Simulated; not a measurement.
# Si2SrCu2, PBE: a self-consistent calculation at fixed positions

Program: an electronic-structure code (development build), plane waves with its own PAW datasets. The cell is a known structure type with other elements put in, then strained and with its atoms displaced. It was generated, and needn't be a real material.

## Input

Lengths are in Å, energies in eV and positions fractional. Keys for the starting density, mixing and convergence are left out.

```yaml
crystal:
  lattice:
    - [0.006488, 4.150416, -0.038509]
    - [4.140224, 0.006488, 0.004442]
    - [2.067858, 2.126112, -5.048552]
  atoms:
    - { symbol: Si, position: [0.351855, 0.356811, 0.270699] }
    - { symbol: Si, position: [0.553095, 0.612835, 0.81757] }
    - { symbol: Sr, position: [0.002244, 0.042072, 0.958639] }
    - { symbol: Cu, position: [0.808289, 0.222865, 0.518047] }
    - { symbol: Cu, position: [0.274184, 0.717728, 0.487658] }
kpoints:
  mp_grid: { grid: [5, 5, 4], shift: [0.0, 0.5, 0.5] }
magnetization:
  spin_polarized: false
scf:
  occupations: { method: gaussian, width: 0.0496 }
  lower_state_search: "off"
hamiltonian:
  pseudopotentials: { kind: paw }
  xc: pbe
basis:
  ecutwfc: 420
```

## Result

- Free energy: -18066.8489 eV per cell, -3613.3698 eV per atom (its zero depends on the PAW datasets)
- Energy extrapolated to zero smearing: -18066.8478 eV per cell
- Valence electrons: 56
- k-points at the start of the run: 50
- Spin: not polarised

Electrons near each atom are the smooth valence density's integral over a sphere (radii in Å: Si 1.40, Sr 1.40, Cu 1.40). The spheres may overlap, only waves up to 11 Å⁻¹ are summed, and the values aren't ionic charges.

| Atom | Electrons |
|---|---|
| Si 1 | 3.78 |
| Si 2 | 3.46 |
| Sr 3 | 8.18 |
| Cu 4 | 18.72 |
| Cu 5 | 18.67 |

Long-wave Fourier components of the smooth valence density, as its integral over the cell times exp(-iG·r), in electrons:

| h k l | d, Å | Re | Im |
|---|---|---|---|
| 0 0 1 | 5.031 | -26.3 | 2.28 |
| 1 0 1 | 3.862 | -3.05 | 3.18 |
| 0 1 0 | 3.832 | 2.68 | -1.91 |
| 0 1 1 | 3.826 | 6.51 | 1.12 |
| 1 0 0 | 3.811 | 6.41 | -1.85 |
| 1 1 1 | 2.936 | -21.5 | 2.73 |
| 1 -1 0 | 2.926 | -19.5 | 14.0 |
| 1 0 2 | 2.633 | 11.9 | -0.63 |
| 0 1 -1 | 2.609 | 1.94 | -2.10 |
| 0 1 2 | 2.603 | -1.33 | -0.14 |
| 1 0 -1 | 2.585 | 3.77 | -0.61 |
| 1 1 2 | 2.549 | 29.1 | -1.92 |
| 1 -1 1 | 2.546 | 26.7 | -10.0 |
| 1 1 0 | 2.523 | 29.9 | -2.84 |

This state isn't known to be the ground state.
